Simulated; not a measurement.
# RbLi2Rh, PBE: a self-consistent calculation at fixed positions

Program: an electronic-structure code (development build), plane waves with its own PAW datasets. The cell is a known structure type with other elements put in, then strained and with its atoms displaced. It was generated, and needn't be a real material.

## Input

Lengths are in Å, energies in eV and positions fractional. Keys for the starting density, mixing and convergence are left out.

```yaml
crystal:
  lattice:
    - [-0.000195, 3.289798, 3.258504]
    - [3.330712, -0.05482, 3.313129]
    - [3.317642, 3.331354, -0.041751]
  atoms:
    - { symbol: Rb, position: [0.055027, 0.989639, 0.939289] }
    - { symbol: Li, position: [0.263125, 0.277257, 0.234456] }
    - { symbol: Li, position: [0.789701, 0.745283, 0.680308] }
    - { symbol: Rh, position: [0.498272, 0.480381, 0.453044] }
kpoints:
  mp_grid: { grid: [5, 5, 5], shift: [0.5, 0.0, 0.5] }
magnetization:
  spin_polarized: false
scf:
  occupations: { method: fermi_dirac }
  lower_state_search: "off"
hamiltonian:
  pseudopotentials: { kind: paw }
  xc: pbe
basis:
  ecutwfc: 420
```

## Result

- Free energy: -10077.5886 eV per cell, -2519.3972 eV per atom (its zero depends on the PAW datasets)
- Energy extrapolated to zero smearing: -10077.5681 eV per cell
- Valence electrons: 32
- k-points at the start of the run: 63
- Spin: not polarised

Electrons near each atom are the smooth valence density's integral over a sphere (radii in Å: Rb 1.40, Li 1.40, Rh 1.40). The spheres may overlap, only waves up to 11 Å⁻¹ are summed, and the values aren't ionic charges.

| Atom | Electrons |
|---|---|
| Rb 1 | 7.60 |
| Li 2 | 2.77 |
| Li 3 | 2.71 |
| Rh 4 | 16.16 |

Long-wave Fourier components of the smooth valence density, as its integral over the cell times exp(-iG·r), in electrons:

| h k l | d, Å | Re | Im |
|---|---|---|---|
| 0 1 0 | 3.884 | -7.83 | -1.22 |
| 0 0 1 | 3.864 | -8.00 | -1.93 |
| 1 0 0 | 3.800 | -7.39 | -2.00 |
| 1 1 1 | 3.800 | -5.51 | -4.77 |
| 1 0 1 | 3.337 | 12.0 | 3.35 |
| 0 1 1 | 3.324 | 11.2 | 6.06 |
| 1 1 0 | 3.306 | 12.2 | 1.24 |
| 0 1 -1 | 2.383 | 14.1 | -3.41 |
| 1 -1 0 | 2.360 | 14.0 | -2.35 |
| 1 1 2 | 2.350 | 11.6 | 7.70 |
| 1 2 1 | 2.348 | 12.9 | 4.71 |
| 1 0 -1 | 2.340 | 12.8 | -5.45 |
| 2 1 1 | 2.315 | 13.1 | 2.41 |
| 1 -1 1 | 2.029 | -4.74 | -1.33 |

This state isn't known to be the ground state.
